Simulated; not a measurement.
# V2F12Cs4Tl2, r2SCAN: a self-consistent calculation at fixed positions

Program: an electronic-structure code (development build), plane waves with its own PAW datasets. The cell is disordered. It was generated, and needn't be a real material.

## Input

Lengths are in Å, energies in eV and positions fractional. Keys for the starting density, mixing and convergence are left out.

```yaml
crystal:
  lattice:
    - [8.814255, 0.412585, -1.068805]
    - [1.488039, 6.487822, -0.479664]
    - [-1.077784, 1.114525, 7.410716]
  atoms:
    - { symbol: V, position: [0.889675, 0.393952, 0.647273] }
    - { symbol: V, position: [0.555168, 0.737423, 0.006052] }
    - { symbol: F, position: [0.413866, 0.844594, 0.228967] }
    - { symbol: F, position: [0.093713, 0.396565, 0.510361] }
    - { symbol: F, position: [0.608913, 0.621922, 0.735097] }
    - { symbol: F, position: [0.867241, 0.657694, 0.425274] }
    - { symbol: F, position: [0.012041, 0.068512, 0.888345] }
    - { symbol: F, position: [0.907266, 0.038527, 0.658273] }
    - { symbol: F, position: [0.299508, 0.296175, 0.575466] }
    - { symbol: F, position: [0.435471, 0.980756, 0.529017] }
    - { symbol: F, position: [0.317977, 0.083074, 0.302324] }
    - { symbol: F, position: [0.406702, 0.489947, 0.507519] }
    - { symbol: F, position: [0.312665, 0.348275, 0.262391] }
    - { symbol: F, position: [0.986934, 0.819398, 0.407385] }
    - { symbol: Cs, position: [0.650117, 0.078455, 0.323714] }
    - { symbol: Cs, position: [0.962745, 0.427497, 0.119805] }
    - { symbol: Cs, position: [0.182543, 0.664349, 0.784173] }
    - { symbol: Cs, position: [0.625072, 0.186067, 0.813041] }
    - { symbol: Tl, position: [0.207984, 0.736989, 0.29236] }
    - { symbol: Tl, position: [0.298677, 0.140894, 0.965656] }
kpoints:
  mp_grid: { grid: [3, 3, 3], shift: [0.0, 0.5, 0.5] }
magnetization:
  spin_polarized: false
scf:
  occupations: { method: fermi_dirac }
  lower_state_search: "off"
hamiltonian:
  pseudopotentials: { kind: paw }
  xc: r2scan
basis:
  ecutwfc: 500
```

## Result

- Free energy: -61194.1336 eV per cell, -3059.7067 eV per atom (its zero depends on the PAW datasets)
- Energy extrapolated to zero smearing: -61193.9003 eV per cell
- Valence electrons: 172
- k-points at the start of the run: 14
- Spin: not polarised

Electrons near each atom are the smooth valence density's integral over a sphere (radii in Å: V 1.40, F 0.96, Cs 1.40, Tl 1.40). The spheres may overlap, only waves up to 11 Å⁻¹ are summed, and the values aren't ionic charges.

| Atom | Electrons |
|---|---|
| V 1 | 11.41 |
| V 2 | 11.55 |
| F 3 | 6.71 |
| F 4 | 6.62 |
| F 5 | 6.62 |
| F 6 | 6.67 |
| F 7 | 6.69 |
| F 8 | 6.69 |
| F 9 | 6.58 |
| F 10 | 6.60 |
| F 11 | 6.64 |
| F 12 | 6.66 |
| F 13 | 6.63 |
| F 14 | 6.68 |
| Cs 15 | 6.70 |
| Cs 16 | 6.69 |
| Cs 17 | 6.70 |
| Cs 18 | 6.70 |
| Tl 19 | 11.19 |
| Tl 20 | 11.22 |

Long-wave Fourier components of the smooth valence density, as its integral over the cell times exp(-iG·r), in electrons:

| h k l | d, Å | Re | Im |
|---|---|---|---|
| 1 0 0 | 8.219 | -2.97 | -24.2 |
| 0 0 1 | 7.275 | -20.1 | -2.08 |
| 1 0 -1 | 6.385 | 8.70 | -7.05 |
| 0 1 0 | 6.371 | 0.83 | -1.13 |
| 1 1 0 | 5.958 | -18.0 | -9.36 |
| 0 1 1 | 5.102 | 30.2 | -4.77 |
| 1 0 1 | 4.830 | -33.9 | 9.80 |
| 1 1 -1 | 4.822 | -5.87 | -35.5 |
| 0 1 -1 | 4.534 | -3.75 | 9.25 |
| 1 -1 0 | 4.441 | -3.53 | 2.42 |
| 1 1 1 | 4.423 | 14.1 | -10.4 |
| 1 -1 -1 | 4.252 | 15.1 | -6.44 |
| 2 0 0 | 4.109 | 8.18 | 21.7 |
| 2 0 -1 | 4.090 | -8.35 | -33.9 |

This state isn't known to be the ground state.
